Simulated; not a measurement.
# Y2F2O, r2SCAN: a self-consistent calculation at fixed positions

Program: an electronic-structure code (development build), plane waves with its own PAW datasets. The cell is a crystal's, with a point defect. It was generated, and needn't be a real material.

## Input

Lengths are in Å, energies in eV and positions fractional. Keys for the starting density, mixing and convergence are left out.

```yaml
crystal:
  lattice:
    - [3.850775, -0.041036, -0.056506]
    - [-1.960926, 3.225504, 0.073006]
    - [-2.030939, 1.174543, 6.601831]
  atoms:
    - { symbol: "Y", position: [0.20686, 0.745117, 0.719664] }
    - { symbol: "Y", position: [0.76047, 0.201896, 0.282747] }
    - { symbol: F, position: [0.343748, 0.634187, 0.086207] }
    - { symbol: F, position: [0.639732, 0.406969, 0.894289] }
    - { symbol: O, position: [0.119066, 0.893033, 0.356027] }
kpoints:
  mp_grid: { grid: [6, 6, 3], shift: [0.0, 0.5, 0.5] }
magnetization:
  spin_polarized: false
scf:
  occupations: { method: gaussian, width: 0.0387 }
  lower_state_search: "off"
hamiltonian:
  pseudopotentials: { kind: paw }
  xc: r2scan
basis:
  ecutwfc: 500
```

## Result

- Free energy: -9916.6865 eV per cell, -1983.3373 eV per atom (its zero depends on the PAW datasets)
- Energy extrapolated to zero smearing: -9916.6865 eV per cell
- Valence electrons: 42
- k-points at the start of the run: 54
- Spin: not polarised

Electrons near each atom are the smooth valence density's integral over a sphere (radii in Å: Y 1.40, F 0.96, O 0.95). The spheres may overlap, only waves up to 11 Å⁻¹ are summed, and the values aren't ionic charges.

| Atom | Electrons |
|---|---|
| Y 1 | 8.75 |
| Y 2 | 8.93 |
| F 3 | 6.76 |
| F 4 | 6.75 |
| O 5 | 5.77 |

Long-wave Fourier components of the smooth valence density, as its integral over the cell times exp(-iG·r), in electrons:

| h k l | d, Å | Re | Im |
|---|---|---|---|
| 0 0 1 | 6.555 | 3.81 | -3.74 |
| 1 -1 -1 | 3.305 | -4.89 | 2.58 |
| 0 0 2 | 3.277 | -7.64 | 5.09 |
| 1 0 0 | 3.219 | -1.24 | -3.26 |
| 0 1 0 | 3.149 | -3.10 | 4.11 |
| 1 -1 0 | 3.118 | -10.5 | -3.92 |
| 1 0 -1 | 3.112 | -10.9 | 3.29 |
| 0 1 1 | 3.070 | -13.4 | -5.94 |
| 1 -1 -2 | 2.808 | -5.14 | -0.66 |
| 1 0 1 | 2.709 | -5.60 | -0.99 |
| 0 1 -1 | 2.652 | -5.91 | 4.46 |
| 1 0 -2 | 2.527 | 3.78 | -2.29 |
| 0 1 2 | 2.517 | 2.28 | 2.67 |
| 1 -1 1 | 2.495 | 5.26 | 2.76 |

This state isn't known to be the ground state.
